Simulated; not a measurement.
# CdRb3N, a composed functional: a self-consistent calculation at fixed positions

Program: an electronic-structure code (development build), plane waves with its own PAW datasets. The cell is a known structure type with other elements put in, at an estimated volume. It was generated, and needn't be a real material.

## Input

Lengths are in Å, energies in eV and positions fractional. Keys for the starting density, mixing and convergence are left out.

```yaml
crystal:
  lattice:
    - [5.243548, 0.0, 0.0]
    - [0.0, 5.243548, 0.0]
    - [0.0, 0.0, 5.243548]
  atoms:
    - { symbol: Cd, position: [0.0, 0.0, 0.0] }
    - { symbol: Rb, position: [0.0, 0.5, 0.5] }
    - { symbol: Rb, position: [0.5, 0.0, 0.5] }
    - { symbol: Rb, position: [0.5, 0.5, 0.0] }
    - { symbol: "N", position: [0.5, 0.5, 0.5] }
kpoints:
  mp_grid: { grid: [4, 4, 4], shift: [0.0, 0.0, 0.0] }
magnetization:
  spin_polarized: false
scf:
  occupations: { method: fermi_dirac, width: 0.0522 }
  lower_state_search: "off"
hamiltonian:
  pseudopotentials: { kind: paw }
  xc: { exchange: { slater: 0.26, rpw86: 0.74 }, correlation: lyp }
basis:
  ecutwfc: 420
```

## Result

- Free energy: -18390.9226 eV per cell, -3678.1845 eV per atom (its zero depends on the PAW datasets)
- Energy extrapolated to zero smearing: -18390.8826 eV per cell
- Valence electrons: 52
- k-points at the start of the run: 10
- Spin: not polarised

Electrons near each atom are the smooth valence density's integral over a sphere (radii in Å: Cd 1.40, Rb 1.40, N 1.02). The spheres may overlap, only waves up to 11 Å⁻¹ are summed, and the values aren't ionic charges.

| Atom | Electrons |
|---|---|
| Cd 1 | 18.71 |
| Rb 2 | 7.54 |
| Rb 3 | 7.54 |
| Rb 4 | 7.54 |
| N 5 | 4.59 |

Long-wave Fourier components of the smooth valence density, as its integral over the cell times exp(-iG·r), in electrons:

| h k l | d, Å | Re | Im |
|---|---|---|---|
| 0 0 1 | 5.244 | 5.85 | 0.00 |
| 0 1 0 | 5.244 | 5.85 | 0.00 |
| 1 0 0 | 5.244 | 5.85 | 0.00 |
| 0 1 1 | 3.708 | 14.1 | 0.00 |
| 0 1 -1 | 3.708 | 14.1 | 0.00 |
| 1 0 1 | 3.708 | 14.1 | 0.00 |
| 1 0 -1 | 3.708 | 14.1 | 0.00 |
| 1 1 0 | 3.708 | 14.1 | 0.00 |
| 1 -1 0 | 3.708 | 14.1 | 0.00 |
| 1 1 1 | 3.027 | 22.7 | 0.00 |
| 1 1 -1 | 3.027 | 22.7 | 0.00 |
| 1 -1 1 | 3.027 | 22.7 | 0.00 |
| 1 -1 -1 | 3.027 | 22.7 | 0.00 |
| 0 0 2 | 2.622 | 25.4 | 0.00 |

This state isn't known to be the ground state.
